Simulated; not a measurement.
# P2Ni2Y, a composed functional: a self-consistent calculation at fixed positions

Program: an electronic-structure code (development build), plane waves with its own PAW datasets. The cell matches entry 1538586 of the Crystallography Open Database, at 1.007 times its volume per atom.

## Input

Lengths are in Å, energies in eV and positions fractional. Keys for the starting density, mixing and convergence are left out.

```yaml
crystal:
  lattice:
    - [0.0, 3.868073, 0.0]
    - [3.868073, 0.0, 0.0]
    - [1.934037, 1.934037, -4.676971]
  atoms:
    - { symbol: P, position: [0.375, 0.375, 0.25], spin: 0.0 }
    - { symbol: P, position: [0.625, 0.625, 0.75], spin: 0.0 }
    - { symbol: Ni, position: [0.75, 0.25, 0.5], spin: 2.0 }
    - { symbol: Ni, position: [0.25, 0.75, 0.5], spin: 2.0 }
    - { symbol: "Y", position: [0.0, 0.0, 0.0], spin: 0.0 }
kpoints:
  mp_grid: { grid: [5, 5, 4], shift: [0, 0, 0] }
magnetization:
  spin_polarized: true
scf:
  occupations: { method: fermi_dirac }
hamiltonian:
  pseudopotentials: { kind: paw }
  xc: { preset: r2scan0, exx: 0.339 }
basis:
  ecutwfc: 500
```

## Result

- Free energy: -17064.9600 eV per cell, -3412.9920 eV per atom (its zero depends on the PAW datasets)
- Energy extrapolated to zero smearing: -17064.9553 eV per cell
- Valence electrons: 57
- k-points at the start of the run: 33
- Spin: collinear
- Total spin moment of the cell: about 0.0 μB

Electrons near each atom are the smooth valence density's integral over a sphere (radii in Å: P 1.39, Ni 1.38, Y 1.40). The spheres may overlap, only waves up to 11 Å⁻¹ are summed, and the values aren't ionic charges. The spin moments are the program's own, from other spheres that don't overlap.

| Atom | Electrons | Spin moment, μB |
|---|---|---|
| P 1 | 5.02 | 0.00 |
| P 2 | 5.02 | 0.00 |
| Ni 3 | 18.35 | 0.01 |
| Ni 4 | 18.35 | 0.01 |
| Y 5 | 8.90 | 0.00 |

Long-wave Fourier components of the smooth valence density, as its integral over the cell times exp(-iG·r), in electrons:

| h k l | d, Å | Re | Im |
|---|---|---|---|
| 0 0 1 | 4.677 | -24.3 | 0.00 |
| 0 1 0 | 3.575 | 2.84 | 0.00 |
| 1 0 0 | 3.575 | 2.84 | 0.00 |
| 0 1 1 | 3.575 | 2.84 | 0.00 |
| 1 0 1 | 3.575 | 2.84 | 0.00 |
| 1 1 1 | 2.735 | -18.9 | 0.00 |
| 1 -1 0 | 2.735 | -18.9 | 0.00 |
| 0 1 -1 | 2.428 | 5.25 | 0.00 |
| 1 0 -1 | 2.428 | 5.25 | 0.00 |
| 0 1 2 | 2.428 | 5.26 | 0.00 |
| 1 0 2 | 2.428 | 5.26 | 0.00 |
| 1 1 0 | 2.361 | 27.7 | 0.00 |
| 1 1 2 | 2.361 | 27.7 | 0.00 |
| 1 -1 1 | 2.361 | 27.7 | 0.00 |

This state isn't known to be the ground state.
